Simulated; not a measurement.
# V2Rb2Cl6, r2SCAN: a self-consistent calculation at fixed positions

Program: an electronic-structure code (development build), plane waves with its own PAW datasets. The cell is a known structure type with other elements put in, then strained and with its atoms displaced. It was generated, and needn't be a real material.

## Input

Lengths are in Å, energies in eV and positions fractional. Keys for the starting density, mixing and convergence are left out.

```yaml
crystal:
  lattice:
    - [7.206809, 0.006935, 0.029808]
    - [-3.597399, 5.938122, -0.01198]
    - [0.02527, 0.002862, 6.382476]
  atoms:
    - { symbol: V, position: [0.01082, 0.004232, 0.029619] }
    - { symbol: V, position: [0.009916, 0.027125, 0.495565] }
    - { symbol: Rb, position: [0.34286, 0.670134, 0.784045] }
    - { symbol: Rb, position: [0.633744, 0.327469, 0.25744] }
    - { symbol: Cl, position: [0.18021, 0.327655, 0.260599] }
    - { symbol: Cl, position: [0.863524, 0.163235, 0.739757] }
    - { symbol: Cl, position: [0.669734, 0.814054, 0.235851] }
    - { symbol: Cl, position: [0.85864, 0.660394, 0.789246] }
    - { symbol: Cl, position: [0.19953, 0.864613, 0.187518] }
    - { symbol: Cl, position: [0.330018, 0.17502, 0.736597] }
kpoints:
  mp_grid: { grid: [3, 3, 3], shift: [0.0, 0.5, 0.5] }
magnetization:
  spin_polarized: false
scf:
  occupations: { method: fermi_dirac, width: 0.0136 }
  lower_state_search: "off"
hamiltonian:
  pseudopotentials: { kind: paw }
  xc: r2scan
basis:
  ecutwfc: 500
```

## Result

- Free energy: -18905.5253 eV per cell, -1890.5525 eV per atom (its zero depends on the PAW datasets)
- Energy extrapolated to zero smearing: -18905.5186 eV per cell
- Valence electrons: 86
- k-points at the start of the run: 14
- Spin: not polarised

Electrons near each atom are the smooth valence density's integral over a sphere (radii in Å: V 1.40, Rb 1.40, Cl 1.28). The spheres may overlap, only waves up to 11 Å⁻¹ are summed, and the values aren't ionic charges.

| Atom | Electrons |
|---|---|
| V 1 | 12.01 |
| V 2 | 11.93 |
| Rb 3 | 7.44 |
| Rb 4 | 7.45 |
| Cl 5 | 6.31 |
| Cl 6 | 6.27 |
| Cl 7 | 6.25 |
| Cl 8 | 6.22 |
| Cl 9 | 6.29 |
| Cl 10 | 6.24 |

Long-wave Fourier components of the smooth valence density, as its integral over the cell times exp(-iG·r), in electrons:

| h k l | d, Å | Re | Im |
|---|---|---|---|
| 0 0 1 | 6.382 | 4.08 | -2.30 |
| 1 0 0 | 6.167 | 20.3 | -4.07 |
| 1 -1 0 | 6.157 | 24.6 | -0.28 |
| 0 1 0 | 5.942 | 21.7 | -2.88 |
| 1 0 1 | 4.452 | 1.59 | 0.06 |
| 1 -1 1 | 4.445 | -3.95 | -6.74 |
| 1 0 -1 | 4.419 | -0.88 | -2.80 |
| 1 -1 -1 | 4.417 | 1.36 | 0.84 |
| 0 1 1 | 4.351 | -1.93 | 4.11 |
| 0 1 -1 | 4.347 | 2.07 | 9.47 |
| 2 -1 0 | 3.603 | 19.6 | 1.36 |
| 1 1 0 | 3.474 | 18.7 | -4.18 |
| 1 -2 0 | 3.468 | 19.3 | 4.32 |
| 0 0 2 | 3.191 | -13.3 | -2.65 |

This state isn't known to be the ground state.
